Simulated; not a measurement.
# Br2O6Li2, r2SCAN: a self-consistent calculation at fixed positions

Program: an electronic-structure code (development build), plane waves with its own PAW datasets. The cell is a known structure type with other elements put in, at an estimated volume. It was generated, and needn't be a real material.

## Input

Lengths are in Å, energies in eV and positions fractional. Keys for the starting density, mixing and convergence are left out.

```yaml
crystal:
  lattice:
    - [2.588299, 4.483062, 0.0]
    - [-2.588299, 4.483062, 0.0]
    - [0.0, 0.0, 4.886806]
  atoms:
    - { symbol: Br, position: [0.3333, 0.3334, 0.25] }
    - { symbol: Br, position: [0.6666, 0.6667, 0.75] }
    - { symbol: O, position: [0.33, 0.67, 0.0] }
    - { symbol: O, position: [0.33, 0.0, 0.5] }
    - { symbol: O, position: [0.0, 0.33, 0.0] }
    - { symbol: O, position: [0.67, 0.33, 0.5] }
    - { symbol: O, position: [0.67, 0.0, 0.0] }
    - { symbol: O, position: [0.0, 0.67, 0.5] }
    - { symbol: Li, position: [0.0, 0.0, 0.25] }
    - { symbol: Li, position: [0.0, 0.0, 0.75] }
kpoints:
  mp_grid: { grid: [4, 4, 4], shift: [0.0, 0.0, 0.5] }
magnetization:
  spin_polarized: false
scf:
  occupations: { method: fermi_dirac }
  lower_state_search: "off"
hamiltonian:
  pseudopotentials: { kind: paw }
  xc: r2scan
basis:
  ecutwfc: 500
```

## Result

- Free energy: -9391.9561 eV per cell, -939.1956 eV per atom (its zero depends on the PAW datasets)
- Energy extrapolated to zero smearing: -9391.9384 eV per cell
- Valence electrons: 56
- k-points at the start of the run: 20
- Spin: not polarised

Electrons near each atom are the smooth valence density's integral over a sphere (radii in Å: Br 1.40, O 0.95, Li 1.40). The spheres may overlap, only waves up to 11 Å⁻¹ are summed, and the values aren't ionic charges.

| Atom | Electrons |
|---|---|
| Br 1 | 5.96 |
| Br 2 | 5.96 |
| O 3 | 5.50 |
| O 4 | 5.50 |
| O 5 | 5.50 |
| O 6 | 5.50 |
| O 7 | 5.50 |
| O 8 | 5.50 |
| Li 9 | 3.36 |
| Li 10 | 3.36 |

Long-wave Fourier components of the smooth valence density, as the integral over the cell of the density times exp(-iG·r), in electrons:

| h k l | d, Å | Re | Im |
|---|---|---|---|
| 0 1 0 | 4.483 | 0.65 | 0.00 |
| 1 0 0 | 4.483 | 0.65 | 0.00 |
| 1 1 0 | 4.483 | 0.65 | 0.00 |
| 0 1 1 | 3.304 | -4.86 | 0.00 |
| 0 1 -1 | 3.304 | 4.86 | 0.00 |
| 1 0 1 | 3.304 | -4.86 | 0.00 |
| 1 0 -1 | 3.304 | 4.86 | 0.00 |
| 1 1 1 | 3.304 | 4.86 | 0.00 |
| 1 1 -1 | 3.304 | -4.86 | 0.00 |
| 1 -1 0 | 2.588 | -4.76 | 0.00 |
| 1 2 0 | 2.588 | -4.76 | 0.00 |
| 2 1 0 | 2.588 | -4.76 | 0.00 |
| 0 0 2 | 2.443 | 15.9 | 0.00 |
| 1 -1 1 | 2.287 | 0.00 | 18.2 |

This state isn't known to be the ground state.
